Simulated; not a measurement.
# Ge2La2Co2, PBE: a self-consistent calculation at fixed positions

Program: an electronic-structure code (development build), plane waves with its own PAW datasets. The cell is a known structure type with other elements put in, at an estimated volume. It was generated, and needn't be a real material.

## Input

Lengths are in Å, energies in eV and positions fractional. Keys for the starting density, mixing and convergence are left out.

```yaml
crystal:
  lattice:
    - [4.173703, 0.0, 0.0]
    - [0.0, 4.173703, 0.0]
    - [0.0, 0.0, 6.840235]
  atoms:
    - { symbol: Ge, position: [0.0, 0.5, 0.81] }
    - { symbol: Ge, position: [0.5, 0.0, 0.19] }
    - { symbol: La, position: [0.0, 0.5, 0.31] }
    - { symbol: La, position: [0.5, 0.0, 0.69] }
    - { symbol: Co, position: [0.0, 0.0, 0.0] }
    - { symbol: Co, position: [0.5, 0.5, 0.0] }
kpoints:
  mp_grid: { grid: [4, 4, 3], shift: [0.5, 0.5, 0.0] }
magnetization:
  spin_polarized: false
scf:
  occupations: { method: cold, width: 0.2728 }
  lower_state_search: "off"
hamiltonian:
  pseudopotentials: { kind: paw }
  xc: pbe
basis:
  ecutwfc: 420
```

## Result

- Free energy: -31345.9296 eV per cell, -5224.3216 eV per atom (its zero depends on the PAW datasets)
- Energy extrapolated to zero smearing: -31345.9302 eV per cell
- Valence electrons: 84
- k-points at the start of the run: 6
- Spin: not polarised

Electrons near each atom are the smooth valence density's integral over a sphere (radii in Å: Ge 1.40, La 1.40, Co 1.39). The spheres may overlap, only waves up to 11 Å⁻¹ are summed, and the values aren't ionic charges.

| Atom | Electrons |
|---|---|
| Ge 1 | 13.29 |
| Ge 2 | 13.29 |
| La 3 | 8.30 |
| La 4 | 8.30 |
| Co 5 | 16.91 |
| Co 6 | 16.91 |

Long-wave Fourier components of the smooth valence density, as its integral over the cell times exp(-iG·r), in electrons:

| h k l | d, Å | Re | Im |
|---|---|---|---|
| 0 0 1 | 6.840 | 35.0 | 0.00 |
| 0 1 1 | 3.563 | 0.00 | -10.1 |
| 0 1 -1 | 3.563 | 0.00 | 10.1 |
| 1 0 1 | 3.563 | 0.00 | 10.1 |
| 1 0 -1 | 3.563 | 0.00 | -10.1 |
| 0 0 2 | 3.420 | 4.10 | 0.00 |
| 1 1 0 | 2.951 | -1.90 | 0.00 |
| 1 -1 0 | 2.951 | -1.90 | 0.00 |
| 1 1 1 | 2.710 | 19.7 | 0.00 |
| 1 1 -1 | 2.710 | 19.7 | 0.00 |
| 1 -1 1 | 2.710 | 19.7 | 0.00 |
| 1 -1 -1 | 2.710 | 19.7 | 0.00 |
| 0 1 2 | 2.645 | 0.00 | -16.5 |
| 0 1 -2 | 2.645 | 0.00 | 16.5 |

This state isn't known to be the ground state.
